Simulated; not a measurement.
# Ho2O8V2, a composed functional +U: a self-consistent calculation at fixed positions

Program: an electronic-structure code (development build), plane waves with its own PAW datasets. The cell is strained, with displaced atoms. It was generated, and needn't be a real material.

## Input

Lengths are in Å, energies in eV and positions fractional. Keys for the starting density, mixing and convergence are left out.

```yaml
crystal:
  lattice:
    - [-3.48768575, 3.48742119, 3.0879641]
    - [3.48623393, -3.48565858, 3.08433308]
    - [3.48819137, 3.4861642, -3.08597305]
  atoms:
    - { symbol: Ho, position: [0.02643361, 0.99812037, 0.99489138] }
    - { symbol: Ho, position: [0.73844592, 0.23861424, 0.48146514] }
    - { symbol: O, position: [0.53985147, 0.34139753, 0.17633476] }
    - { symbol: O, position: [0.08034291, 0.42032411, 0.32152894] }
    - { symbol: O, position: [0.15255408, 0.33887835, 0.81509526] }
    - { symbol: O, position: [0.11052756, 0.78959778, 0.70909681] }
    - { symbol: O, position: [0.2167008, 0.89009781, 0.30787118] }
    - { symbol: O, position: [0.65195755, 0.4889321, 0.81633215] }
    - { symbol: O, position: [0.59364514, 0.88145458, 0.66616166] }
    - { symbol: O, position: [0.65624344, 0.85959847, 0.18865222] }
    - { symbol: V, position: [0.49013491, 0.48937835, 0.98656163] }
    - { symbol: V, position: [0.25817202, 0.73776385, 0.51241501] }
kpoints:
  mp_grid: { grid: [4, 4, 4], shift: [0.0, 0.0, 0.0] }
magnetization:
  spin_polarized: false
scf:
  occupations: { method: fermi_dirac }
hamiltonian:
  pseudopotentials: { kind: paw }
  xc: { exchange: r2scan, correlation: pbe }
  hubbard:
    projectors: all-electron-ortho-atomic
    sites: [{ species: V, l: d, u_eff: 4.41 }]
basis:
  ecutwfc: 500
```

## Result

- Free energy: -33038.7289 eV per cell, -2753.2274 eV per atom (its zero depends on the PAW datasets)
- Energy extrapolated to zero smearing: -33038.3653 eV per cell
- Valence electrons: 116
- k-points at the start of the run: 36
- Spin: not polarised

Electrons near each atom are the smooth valence density's integral over a sphere (radii in Å: Ho 1.40, O 0.95, V 1.40). The spheres may overlap, only waves up to 11 Å⁻¹ are summed, and the values aren't ionic charges.

| Atom | Electrons |
|---|---|
| Ho 1 | 18.91 |
| Ho 2 | 18.90 |
| O 3 | 5.93 |
| O 4 | 6.07 |
| O 5 | 5.94 |
| O 6 | 5.92 |
| O 7 | 5.84 |
| O 8 | 5.98 |
| O 9 | 5.95 |
| O 10 | 5.81 |
| V 11 | 16.28 |
| V 12 | 16.68 |

Eigenvalues of the Hubbard occupation matrices (for one spin):

- V 11 3d: 0.27 0.28 0.33 0.36 0.37
- V 12 3d: 0.27 0.28 0.33 0.36 0.39

Long-wave Fourier components of the smooth valence density, as its integral over the cell times exp(-iG·r), in electrons:

| h k l | d, Å | Re | Im |
|---|---|---|---|
| 0 0 1 | 4.932 | 0.52 | 0.23 |
| 1 -1 0 | 4.931 | -1.02 | -1.21 |
| 1 0 -1 | 4.623 | 1.56 | -7.19 |
| 1 0 0 | 4.623 | 1.82 | 0.55 |
| 0 1 0 | 4.621 | 4.04 | -2.43 |
| 0 1 -1 | 4.621 | 6.68 | 3.79 |
| 1 -1 -1 | 3.487 | 53.1 | -10.5 |
| 1 -1 1 | 3.487 | 52.5 | -0.42 |
| 1 1 -1 | 3.086 | -1.07 | -2.79 |
| 2 -1 -1 | 2.784 | -0.51 | -4.35 |
| 2 -1 0 | 2.784 | -1.73 | -2.39 |
| 1 0 -2 | 2.784 | -0.84 | -4.69 |
| 1 0 1 | 2.784 | 3.69 | -2.14 |
| 0 1 1 | 2.784 | -3.71 | -2.78 |

This state isn't known to be the ground state.
